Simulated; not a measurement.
# Sb4Th2, r2SCANh: a self-consistent calculation at fixed positions

Program: an electronic-structure code (development build), plane waves with its own PAW datasets. The cell is strained, with displaced atoms. It was generated, and needn't be a real material.

## Input

Lengths are in Å, energies in eV and positions fractional. Keys for the starting density, mixing and convergence are left out.

```yaml
crystal:
  lattice:
    - [4.428683, 0.006736, 0.005794]
    - [0.006736, 4.37818, 0.017061]
    - [0.012208, 0.035948, 9.255335]
  atoms:
    - { symbol: Sb, position: [0.959828, 0.020656, 0.016439] }
    - { symbol: Sb, position: [0.512703, 0.503406, 0.989497] }
    - { symbol: Th, position: [0.993685, 0.481174, 0.283447] }
    - { symbol: Th, position: [0.555416, 0.979072, 0.725219] }
    - { symbol: Sb, position: [0.972084, 0.486507, 0.669683] }
    - { symbol: Sb, position: [0.468355, 0.021803, 0.370989] }
kpoints:
  mp_grid: { grid: [3, 3, 1], shift: [0, 0, 0] }
magnetization:
  spin_polarized: false
scf:
  occupations: { method: fermi_dirac }
hamiltonian:
  pseudopotentials: { kind: paw }
  xc: r2scanh
basis:
  ecutwfc: 500
```

## Result

The hybrid ran on the mesh above. Its free energy and density were then corrected to a 4×4×2 mesh, by adding the change that an r2SCAN run showed between the two meshes.

- Free energy: -52487.3961 eV per cell, -8747.8993 eV per atom (its zero depends on the PAW datasets)
- Valence electrons: 84
- k-points at the start of the run: 5
- Spin: not polarised

Electrons near each atom are the smooth valence density's integral over a sphere (radii in Å: Sb 1.40, Th 1.40). The spheres may overlap, only waves up to 11 Å⁻¹ are summed, and the values aren't ionic charges.

| Atom | Electrons |
|---|---|
| Sb 1 | 13.15 |
| Sb 2 | 13.14 |
| Th 3 | 8.44 |
| Th 4 | 8.53 |
| Sb 5 | 13.36 |
| Sb 6 | 13.30 |

Long-wave Fourier components of the smooth valence density, as its integral over the cell times exp(-iG·r), in electrons:

| h k l | d, Å | Re | Im |
|---|---|---|---|
| 0 0 1 | 9.255 | 7.61 | 1.71 |
| 0 0 2 | 4.628 | 2.91 | 1.63 |
| 1 0 0 | 4.429 | 0.08 | 6.11 |
| 0 1 0 | 4.378 | -0.10 | -3.69 |
| 1 0 1 | 3.999 | -3.41 | 7.82 |
| 1 0 -1 | 3.991 | 6.35 | -0.34 |
| 0 1 1 | 3.970 | -3.93 | -7.28 |
| 0 1 -1 | 3.946 | -0.09 | 8.01 |
| 1 0 2 | 3.204 | -0.90 | -16.7 |
| 1 0 -2 | 3.195 | -8.94 | 17.9 |
| 0 1 2 | 3.193 | 4.85 | 10.6 |
| 0 1 -2 | 3.168 | 3.43 | -11.7 |
| 1 1 0 | 3.118 | -7.69 | -2.51 |
| 1 -1 0 | 3.109 | -7.61 | 1.21 |

This state isn't known to be the ground state.
